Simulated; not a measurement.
# P2InYb, PBE +U: a self-consistent calculation at fixed positions

Program: an electronic-structure code (development build), plane waves with its own PAW datasets. The cell is a known structure type with other elements put in, then strained and with its atoms displaced. It was generated, and needn't be a real material.

## Input

Lengths are in Å, energies in eV and positions fractional. Keys for the starting density, mixing and convergence are left out.

```yaml
crystal:
  lattice:
    - [-0.002192, 3.356529, 3.423048]
    - [3.362934, 0.035764, 3.385092]
    - [3.410267, 3.365907, -0.011569]
  atoms:
    - { symbol: P, position: [0.254203, 0.290878, 0.19235] }
    - { symbol: P, position: [0.7718, 0.71986, 0.758089] }
    - { symbol: In, position: [0.012372, 0.016938, 0.934465] }
    - { symbol: Yb, position: [0.479606, 0.584622, 0.453183] }
kpoints:
  mp_grid: { grid: [5, 5, 5], shift: [0.5, 0.0, 0.0] }
magnetization:
  spin_polarized: true
scf:
  occupations: { method: gaussian, width: 0.0488 }
hamiltonian:
  pseudopotentials: { kind: paw }
  xc: pbe
  hubbard:
    projectors: all-electron-ortho-atomic
    sites: [{ species: Yb, l: f, u_eff: 3.12 }]
basis:
  ecutwfc: 420
```

## Result

- Free energy: -20904.5648 eV per cell, -5226.1412 eV per atom (its zero depends on the PAW datasets)
- Energy extrapolated to zero smearing: -20904.5627 eV per cell
- Valence electrons: 47
- k-points at the start of the run: 63
- Spin: collinear, with every site's spin moment under 0.01 μB

Electrons near each atom are the smooth valence density's integral over a sphere (radii in Å: P 1.39, In 1.40, Yb 1.40). The spheres may overlap, only waves up to 11 Å⁻¹ are summed, and the values aren't ionic charges.

| Atom | Electrons |
|---|---|
| P 1 | 4.42 |
| P 2 | 4.46 |
| In 3 | 11.44 |
| Yb 4 | 22.23 |

Eigenvalues of the Hubbard occupation matrices (spin up; spin down):

- Yb 4 4f: 0.95 0.98 0.98 0.98 0.99 0.99 1.00; 0.95 0.98 0.98 0.98 0.99 0.99 1.00

Long-wave Fourier components of the smooth valence density, as its integral over the cell times exp(-iG·r), in electrons:

| h k l | d, Å | Re | Im |
|---|---|---|---|
| 0 0 1 | 3.929 | -8.47 | -1.62 |
| 1 0 0 | 3.914 | -9.22 | -3.16 |
| 1 1 1 | 3.912 | -10.0 | 4.12 |
| 0 1 0 | 3.856 | -8.33 | 8.63 |
| 1 1 0 | 3.409 | 19.9 | -7.99 |
| 0 1 1 | 3.387 | 20.5 | -2.25 |
| 1 0 1 | 3.343 | 19.4 | 9.60 |
| 1 0 -1 | 2.421 | 21.1 | -5.62 |
| 2 1 1 | 2.397 | 21.8 | 1.08 |
| 1 1 2 | 2.396 | 20.3 | 6.50 |
| 1 2 1 | 2.385 | 19.0 | -7.68 |
| 0 1 -1 | 2.378 | 16.2 | -13.5 |
| 1 -1 0 | 2.363 | 18.6 | 8.63 |
| 2 1 0 | 2.061 | -6.89 | 2.09 |

This state isn't known to be the ground state.
